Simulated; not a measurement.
# SBi2Te2Ge4Ca2Be4, PBE: a self-consistent calculation at fixed positions

Program: an electronic-structure code (development build), plane waves with its own PAW datasets. The cell is a stack of two films. It was generated, and needn't be a real material.

## Input

Lengths are in Å, energies in eV and positions fractional. Keys for the starting density, mixing and convergence are left out.

```yaml
crystal:
  lattice:
    - [4.42736, 0.035937, -0.062977]
    - [-1.232492, -9.738586, -0.114014]
    - [-0.120204, 0.10368, 8.257738]
  atoms:
    - { symbol: S, position: [0.816687, 0.166211, 0.426606] }
    - { symbol: Bi, position: [0.38362, 0.320577, 0.252424] }
    - { symbol: Bi, position: [0.678, 0.960966, 0.140146] }
    - { symbol: Te, position: [0.936921, 0.510873, 0.054149] }
    - { symbol: Te, position: [0.108691, 0.795197, 0.321879] }
    - { symbol: Ge, position: [0.634128, 0.691588, 0.636143] }
    - { symbol: Ge, position: [0.12938, 0.415257, 0.865206] }
    - { symbol: Ca, position: [0.642498, 0.305664, 0.632184] }
    - { symbol: Ca, position: [0.158238, 0.803681, 0.868355] }
    - { symbol: Be, position: [0.640163, 0.936538, 0.629563] }
    - { symbol: Be, position: [0.131666, 0.168511, 0.859268] }
    - { symbol: Ge, position: [0.627371, 0.051104, 0.859843] }
    - { symbol: Ge, position: [0.141113, 0.060667, 0.636995] }
    - { symbol: Be, position: [0.656319, 0.554447, 0.857724] }
    - { symbol: Be, position: [0.138533, 0.553265, 0.618897] }
kpoints:
  mp_grid: { grid: [4, 2, 2], shift: [0.5, 0.0, 0.5] }
magnetization:
  spin_polarized: false
scf:
  occupations: { method: methfessel_paxton, width: 0.2682 }
  lower_state_search: "off"
hamiltonian:
  pseudopotentials: { kind: paw }
  xc: pbe
basis:
  ecutwfc: 420
```

## Result

- Free energy: -60833.4653 eV per cell, -4055.5644 eV per atom (its zero depends on the PAW datasets)
- Energy extrapolated to zero smearing: -60833.4651 eV per cell
- Valence electrons: 152
- k-points at the start of the run: 8
- Spin: not polarised

Electrons near each atom are the smooth valence density's integral over a sphere (radii in Å: S 1.32, Bi 1.40, Te 1.40, Ge 1.40, Ca 1.40, Be 1.31). The spheres may overlap, only waves up to 11 Å⁻¹ are summed, and the values aren't ionic charges.

| Atom | Electrons |
|---|---|
| S 1 | 5.30 |
| Bi 2 | 12.67 |
| Bi 3 | 12.85 |
| Te 4 | 14.64 |
| Te 5 | 13.94 |
| Ge 6 | 12.90 |
| Ge 7 | 13.60 |
| Ca 8 | 8.65 |
| Ca 9 | 8.44 |
| Be 10 | 1.78 |
| Be 11 | 1.90 |
| Ge 12 | 13.16 |
| Ge 13 | 13.00 |
| Be 14 | 2.11 |
| Be 15 | 1.46 |

Long-wave Fourier components of the smooth valence density, as its integral over the cell times exp(-iG·r), in electrons:

| h k l | d, Å | Re | Im |
|---|---|---|---|
| 0 1 0 | 9.726 | 7.40 | -1.67 |
| 0 0 1 | 8.253 | 10.6 | 13.8 |
| 0 1 -1 | 6.376 | -13.7 | -2.98 |
| 0 1 1 | 6.213 | -6.03 | 0.90 |
| 0 2 0 | 4.863 | 7.86 | 10.4 |
| 1 0 0 | 4.386 | 8.53 | 2.63 |
| 0 2 -1 | 4.239 | 12.4 | 3.39 |
| 1 -1 0 | 4.216 | -9.33 | -2.52 |
| 0 2 1 | 4.142 | 50.9 | 22.5 |
| 0 0 2 | 4.127 | -16.7 | -4.86 |
| 1 0 -1 | 3.925 | 10.9 | 4.87 |
| 0 1 -2 | 3.835 | -9.70 | 0.70 |
| 1 0 1 | 3.823 | 4.78 | 0.40 |
| 1 1 0 | 3.811 | -12.2 | 15.8 |

This state isn't known to be the ground state.
